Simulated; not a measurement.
# Zn8I4Be4, PBE: a self-consistent calculation at fixed positions

Program: an electronic-structure code (development build), plane waves with its own PAW datasets. The cell is a known structure type with other elements put in, then strained and with its atoms displaced. It was generated, and needn't be a real material.

## Input

Lengths are in Å, energies in eV and positions fractional. Keys for the starting density, mixing and convergence are left out.

```yaml
crystal:
  lattice:
    - [6.481541, -0.086825, 0.008108]
    - [-0.101089, 7.977472, 0.093037]
    - [0.0087, 0.085729, 7.034818]
  atoms:
    - { symbol: Zn, position: [0.379866, 0.352105, 0.048182] }
    - { symbol: Zn, position: [0.184259, 0.10609, 0.606371] }
    - { symbol: Zn, position: [0.128867, 0.646491, 0.546113] }
    - { symbol: Zn, position: [0.313575, 0.897612, 0.100515] }
    - { symbol: Zn, position: [0.874211, 0.152652, 0.950406] }
    - { symbol: Zn, position: [0.682308, 0.394347, 0.393996] }
    - { symbol: Zn, position: [0.622058, 0.843819, 0.463309] }
    - { symbol: Zn, position: [0.815965, 0.602987, 0.897658] }
    - { symbol: I, position: [0.209275, 0.623178, 0.900602] }
    - { symbol: I, position: [0.287906, 0.369558, 0.402235] }
    - { symbol: I, position: [0.713818, 0.873158, 0.091773] }
    - { symbol: I, position: [0.785099, 0.12312, 0.599867] }
    - { symbol: Be, position: [0.215092, 0.12631, 0.924039] }
    - { symbol: Be, position: [0.282207, 0.877148, 0.421172] }
    - { symbol: Be, position: [0.717604, 0.373444, 0.076208] }
    - { symbol: Be, position: [0.790639, 0.623855, 0.565671] }
kpoints:
  mp_grid: { grid: [3, 3, 3], shift: [0.5, 0.5, 0.5] }
magnetization:
  spin_polarized: false
scf:
  occupations: { method: fermi_dirac }
  lower_state_search: "off"
hamiltonian:
  pseudopotentials: { kind: paw }
  xc: pbe
basis:
  ecutwfc: 420
```

## Result

- Free energy: -56965.5796 eV per cell, -3560.3487 eV per atom (its zero depends on the PAW datasets)
- Energy extrapolated to zero smearing: -56965.4697 eV per cell
- Valence electrons: 172
- k-points at the start of the run: 14
- Spin: not polarised

Electrons near each atom are the smooth valence density's integral over a sphere (radii in Å: Zn 1.40, I 1.40, Be 1.31). The spheres may overlap, only waves up to 11 Å⁻¹ are summed, and the values aren't ionic charges.

| Atom | Electrons |
|---|---|
| Zn 1 | 11.37 |
| Zn 2 | 11.34 |
| Zn 3 | 11.38 |
| Zn 4 | 11.30 |
| Zn 5 | 11.39 |
| Zn 6 | 11.34 |
| Zn 7 | 11.32 |
| Zn 8 | 11.31 |
| I 9 | 15.24 |
| I 10 | 15.25 |
| I 11 | 15.21 |
| I 12 | 15.24 |
| Be 13 | 1.82 |
| Be 14 | 1.79 |
| Be 15 | 1.84 |
| Be 16 | 1.82 |

Long-wave Fourier components of the smooth valence density, as its integral over the cell times exp(-iG·r), in electrons:

| h k l | d, Å | Re | Im |
|---|---|---|---|
| 0 1 0 | 7.974 | -0.56 | -0.57 |
| 0 0 1 | 7.033 | 0.44 | 1.49 |
| 1 0 0 | 6.480 | -0.31 | 0.00 |
| 0 1 1 | 5.338 | -0.60 | 17.8 |
| 0 1 -1 | 5.213 | 0.73 | 15.5 |
| 1 -1 0 | 5.094 | 0.36 | 20.6 |
| 1 1 0 | 4.966 | -0.39 | 20.9 |
| 1 0 1 | 4.773 | 0.09 | 26.4 |
| 1 0 -1 | 4.759 | 1.31 | -24.8 |
| 1 -1 -1 | 4.151 | 1.07 | 11.6 |
| 1 -1 1 | 4.101 | -2.83 | -13.1 |
| 1 1 1 | 4.090 | -0.44 | 11.0 |
| 1 1 -1 | 4.024 | 0.26 | -10.6 |
| 0 2 0 | 3.987 | -2.93 | -0.26 |

This state isn't known to be the ground state.
